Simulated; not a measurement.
# V4O8Li2, a composed functional: a self-consistent calculation at fixed positions

Program: an electronic-structure code (development build), plane waves with its own PAW datasets. The cell is a slab in vacuum. It was generated, and needn't be a real material.

## Input

Lengths are in Å, energies in eV and positions fractional. Keys for the starting density, mixing and convergence are left out.

```yaml
crystal:
  lattice:
    - [5.948153, 0.0, 0.0]
    - [0.064142, 8.397415, 0.0]
    - [0.0, 0.0, 18.77303742]
  atoms:
    - { symbol: V, position: [0.384034, 0.882283, 0.53524091] }
    - { symbol: V, position: [0.897447, 0.886604, 0.54010646] }
    - { symbol: V, position: [0.129511, 0.631623, 0.46019217] }
    - { symbol: V, position: [0.625445, 0.133168, 0.455937] }
    - { symbol: O, position: [0.911441, 0.651251, 0.54012033] }
    - { symbol: O, position: [0.429563, 0.107839, 0.53822128] }
    - { symbol: O, position: [0.64017, 0.37794, 0.45402262] }
    - { symbol: O, position: [0.12651, 0.389312, 0.45277702] }
    - { symbol: O, position: [0.350716, 0.650392, 0.54286633] }
    - { symbol: O, position: [0.86214, 0.118835, 0.5386776] }
    - { symbol: O, position: [0.139266, 0.872719, 0.47089871] }
    - { symbol: O, position: [0.631207, 0.880468, 0.46948665] }
    - { symbol: Li, position: [0.633953, 0.503416, 0.54722298] }
    - { symbol: Li, position: [0.139018, 0.268152, 0.54147325] }
kpoints:
  mp_grid: { grid: [3, 2, 1], shift: [0.0, 0.5, 0.0] }
magnetization:
  spin_polarized: false
scf:
  occupations: { method: gaussian, width: 0.0653 }
  lower_state_search: "off"
hamiltonian:
  pseudopotentials: { kind: paw }
  xc:
    exchange: { pbe: { weight: 1.0, kappa: 0.977, mu: 0.2531 } }
    correlation: { pbe: { weight: 1.0, beta: 0.0869 } }
efield:
  axis: 3
  dipole_correction: true
basis:
  ecutwfc: 420
```

## Result

- Free energy: -16654.0487 eV per cell, -1189.5749 eV per atom (its zero depends on the PAW datasets)
- Energy extrapolated to zero smearing: -16654.0179 eV per cell
- Valence electrons: 106
- k-points at the start of the run: 3
- Spin: not polarised

Electrons near each atom are the smooth valence density's integral over a sphere (radii in Å: V 1.40, O 0.95, Li 1.40). The spheres may overlap, only waves up to 11 Å⁻¹ are summed, and the values aren't ionic charges.

| Atom | Electrons |
|---|---|
| V 1 | 12.87 |
| V 2 | 12.52 |
| V 3 | 12.17 |
| V 4 | 12.08 |
| O 5 | 5.59 |
| O 6 | 5.62 |
| O 7 | 5.42 |
| O 8 | 5.44 |
| O 9 | 5.59 |
| O 10 | 5.57 |
| O 11 | 5.69 |
| O 12 | 5.61 |
| Li 13 | 2.80 |
| Li 14 | 2.85 |

Long-wave Fourier components of the smooth valence density, as its integral over the cell times exp(-iG·r), in electrons:

| h k l | d, Å | Re | Im |
|---|---|---|---|
| 0 0 1 | 18.773 | -102 | 1.18 |
| 0 0 2 | 9.386 | 88.9 | -2.24 |
| 0 1 0 | 8.397 | 16.3 | 15.3 |
| 0 1 1 | 7.665 | -20.7 | -10.4 |
| 0 1 -1 | 7.665 | -11.2 | -19.5 |
| 0 1 2 | 6.258 | 23.5 | 5.40 |
| 0 1 -2 | 6.258 | 6.10 | 22.4 |
| 0 0 3 | 6.258 | -70.4 | 3.15 |
| 1 0 0 | 5.948 | 0.55 | -0.53 |
| 1 0 1 | 5.670 | -0.36 | 1.11 |
| 1 0 -1 | 5.670 | -0.69 | 0.08 |
| 1 0 2 | 5.024 | 0.17 | -1.72 |
| 1 0 -2 | 5.024 | 0.76 | 0.13 |
| 0 1 3 | 5.018 | -24.4 | -0.94 |

This state isn't known to be the ground state.
